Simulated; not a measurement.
# LaGe3, PBE: a self-consistent calculation at fixed positions

Program: an electronic-structure code (development build), plane waves with its own PAW datasets. The cell is a known structure type with other elements put in, then strained and with its atoms displaced. It was generated, and needn't be a real material.

## Input

Lengths are in Å, energies in eV and positions fractional. Keys for the starting density, mixing and convergence are left out.

```yaml
crystal:
  lattice:
    - [4.499206, -0.008298, 0.011992]
    - [-0.008298, 4.480237, -0.01122]
    - [0.011992, -0.01122, 4.489433]
  atoms:
    - { symbol: La, position: [0.99491, 0.015842, 0.016763] }
    - { symbol: Ge, position: [0.013261, 0.494808, 0.498183] }
    - { symbol: Ge, position: [0.493631, 0.005533, 0.476934] }
    - { symbol: Ge, position: [0.504885, 0.50287, 0.998364] }
kpoints:
  mp_grid: { grid: [4, 4, 4], shift: [0.0, 0.5, 0.5] }
magnetization:
  spin_polarized: false
scf:
  occupations: { method: fermi_dirac }
  lower_state_search: "off"
hamiltonian:
  pseudopotentials: { kind: paw }
  xc: pbe
basis:
  ecutwfc: 420
```

## Result

- Free energy: -19136.7702 eV per cell, -4784.1925 eV per atom (its zero depends on the PAW datasets)
- Energy extrapolated to zero smearing: -19136.7382 eV per cell
- Valence electrons: 53
- k-points at the start of the run: 32
- Spin: not polarised

Electrons near each atom are the smooth valence density's integral over a sphere (radii in Å: La 1.40, Ge 1.40). The spheres may overlap, only waves up to 11 Å⁻¹ are summed, and the values aren't ionic charges.

| Atom | Electrons |
|---|---|
| La 1 | 8.36 |
| Ge 2 | 12.77 |
| Ge 3 | 12.78 |
| Ge 4 | 12.78 |

Long-wave Fourier components of the smooth valence density, as its integral over the cell times exp(-iG·r), in electrons:

| h k l | d, Å | Re | Im |
|---|---|---|---|
| 1 0 0 | 4.499 | -4.87 | -0.85 |
| 0 0 1 | 4.489 | -4.77 | -2.41 |
| 0 1 0 | 4.480 | -4.89 | -1.25 |
| 1 0 1 | 3.186 | -5.75 | 2.42 |
| 1 -1 0 | 3.180 | -5.55 | 0.86 |
| 0 1 -1 | 3.179 | -5.45 | 2.31 |
| 1 0 -1 | 3.170 | -5.65 | 0.91 |
| 1 1 0 | 3.169 | -5.62 | -0.33 |
| 0 1 1 | 3.163 | -5.67 | -1.48 |
| 1 -1 1 | 2.604 | 29.2 | 1.06 |
| 1 1 1 | 2.589 | 29.2 | 0.13 |
| 1 1 -1 | 2.589 | 29.2 | -2.17 |
| 1 -1 -1 | 2.586 | 29.1 | -1.24 |
| 2 0 0 | 2.250 | 25.7 | -1.06 |

This state isn't known to be the ground state.
